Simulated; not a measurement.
# ICsCl2, PBE: a self-consistent calculation at fixed positions

Program: an electronic-structure code (development build), plane waves with its own PAW datasets. The cell is strained, with displaced atoms. It was generated, and needn't be a real material.

## Input

Lengths are in Å, energies in eV and positions fractional. Keys for the starting density, mixing and convergence are left out.

```yaml
crystal:
  lattice:
    - [5.611573, -0.196403, 0.108383]
    - [1.672151, 5.012365, 0.171077]
    - [1.910453, 1.32863, 5.077434]
  atoms:
    - { symbol: I, position: [0.500498, 0.499949, 0.495143] }
    - { symbol: Cs, position: [0.002897, 0.992516, 0.002396] }
    - { symbol: Cl, position: [0.292551, 0.296049, 0.291959] }
    - { symbol: Cl, position: [0.708335, 0.710099, 0.703781] }
kpoints:
  mp_grid: { grid: [4, 4, 4], shift: [0.5, 0.5, 0.0] }
magnetization:
  spin_polarized: false
scf:
  occupations: { method: fermi_dirac }
  lower_state_search: "off"
hamiltonian:
  pseudopotentials: { kind: paw }
  xc: pbe
basis:
  ecutwfc: 420
```

## Result

- Free energy: -15347.1125 eV per cell, -3836.7781 eV per atom (its zero depends on the PAW datasets)
- Energy extrapolated to zero smearing: -15347.1125 eV per cell
- Valence electrons: 40
- k-points at the start of the run: 32
- Spin: not polarised

Electrons near each atom are the smooth valence density's integral over a sphere (radii in Å: I 1.40, Cs 1.40, Cl 1.28). The spheres may overlap, only waves up to 11 Å⁻¹ are summed, and the values aren't ionic charges.

| Atom | Electrons |
|---|---|
| I 1 | 15.01 |
| Cs 2 | 6.68 |
| Cl 3 | 6.19 |
| Cl 4 | 6.18 |

Long-wave Fourier components of the smooth valence density, as its integral over the cell times exp(-iG·r), in electrons:

| h k l | d, Å | Re | Im |
|---|---|---|---|
| 1 0 0 | 5.174 | -10.9 | -0.04 |
| 0 0 1 | 4.999 | -11.0 | -0.53 |
| 0 1 0 | 4.846 | -10.8 | 0.33 |
| 1 0 1 | 4.230 | 9.07 | 0.09 |
| 0 1 1 | 4.140 | 8.99 | 0.59 |
| 1 1 1 | 4.083 | -0.69 | -0.35 |
| 1 1 0 | 3.902 | 8.57 | 0.27 |
| 1 -1 0 | 3.258 | 21.9 | -0.14 |
| 1 0 -1 | 3.181 | 21.3 | -0.48 |
| 0 1 -1 | 3.060 | 20.3 | -0.35 |
| 1 -1 -1 | 2.758 | -8.41 | 0.18 |
| 1 1 2 | 2.729 | 14.7 | 0.56 |
| 2 1 1 | 2.708 | 14.6 | 0.18 |
| 1 -1 1 | 2.702 | -8.22 | -0.48 |

This state isn't known to be the ground state.
